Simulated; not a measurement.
# Nd2Ag4In2, PBE: a self-consistent calculation at fixed positions

Program: an electronic-structure code (development build), plane waves with its own PAW datasets. The cell is disordered. It was generated, and needn't be a real material.

## Input

Lengths are in Å, energies in eV and positions fractional. Keys for the starting density, mixing and convergence are left out.

```yaml
crystal:
  lattice:
    - [5.59378, 0.121701, 0.975414]
    - [-0.109178, 6.207002, -0.37909]
    - [0.59042, -0.421945, 5.252814]
  atoms:
    - { symbol: Nd, position: [0.471421, 0.244785, 0.915454] }
    - { symbol: Nd, position: [0.121224, 0.834179, 0.078048] }
    - { symbol: Ag, position: [0.752345, 0.506433, 0.236749] }
    - { symbol: Ag, position: [0.140525, 0.448464, 0.66047] }
    - { symbol: Ag, position: [0.982233, 0.045487, 0.645456] }
    - { symbol: Ag, position: [0.389159, 0.790038, 0.502261] }
    - { symbol: In, position: [0.668484, 0.107609, 0.335247] }
    - { symbol: In, position: [0.737919, 0.68612, 0.723717] }
kpoints:
  mp_grid: { grid: [4, 3, 4], shift: [0.5, 0.5, 0.5] }
magnetization:
  spin_polarized: false
scf:
  occupations: { method: fermi_dirac }
  lower_state_search: "off"
hamiltonian:
  pseudopotentials: { kind: paw }
  xc: pbe
basis:
  ecutwfc: 420
```

## Result

- Free energy: -56215.5843 eV per cell, -7026.9480 eV per atom (its zero depends on the PAW datasets)
- Energy extrapolated to zero smearing: -56214.9553 eV per cell
- Valence electrons: 130
- k-points at the start of the run: 24
- Spin: not polarised

Electrons near each atom are the smooth valence density's integral over a sphere (radii in Å: Nd 1.40, Ag 1.40, In 1.40). The spheres may overlap, only waves up to 11 Å⁻¹ are summed, and the values aren't ionic charges.

| Atom | Electrons |
|---|---|
| Nd 1 | 11.64 |
| Nd 2 | 11.66 |
| Ag 3 | 18.22 |
| Ag 4 | 18.17 |
| Ag 5 | 18.27 |
| Ag 6 | 18.31 |
| In 7 | 11.72 |
| In 8 | 11.65 |

Long-wave Fourier components of the smooth valence density, as its integral over the cell times exp(-iG·r), in electrons:

| h k l | d, Å | Re | Im |
|---|---|---|---|
| 0 1 0 | 6.153 | -2.14 | 8.73 |
| 1 0 0 | 5.452 | 5.68 | 5.82 |
| 0 0 1 | 5.039 | -22.6 | 12.4 |
| 1 0 1 | 4.359 | 17.7 | 19.1 |
| 0 1 -1 | 4.211 | -7.51 | -11.2 |
| 1 1 0 | 4.153 | 7.68 | -7.02 |
| 1 -1 0 | 4.012 | -3.92 | -3.23 |
| 1 -1 1 | 3.734 | -15.8 | -12.9 |
| 0 1 1 | 3.647 | -2.92 | -5.61 |
| 1 1 1 | 3.402 | -12.1 | 2.36 |
| 1 0 -1 | 3.272 | -19.3 | -10.2 |
| 0 2 0 | 3.076 | 8.93 | -1.70 |
| 1 1 -1 | 3.038 | 6.43 | 22.0 |
| 0 2 -1 | 2.815 | -7.25 | 6.69 |

This state isn't known to be the ground state.
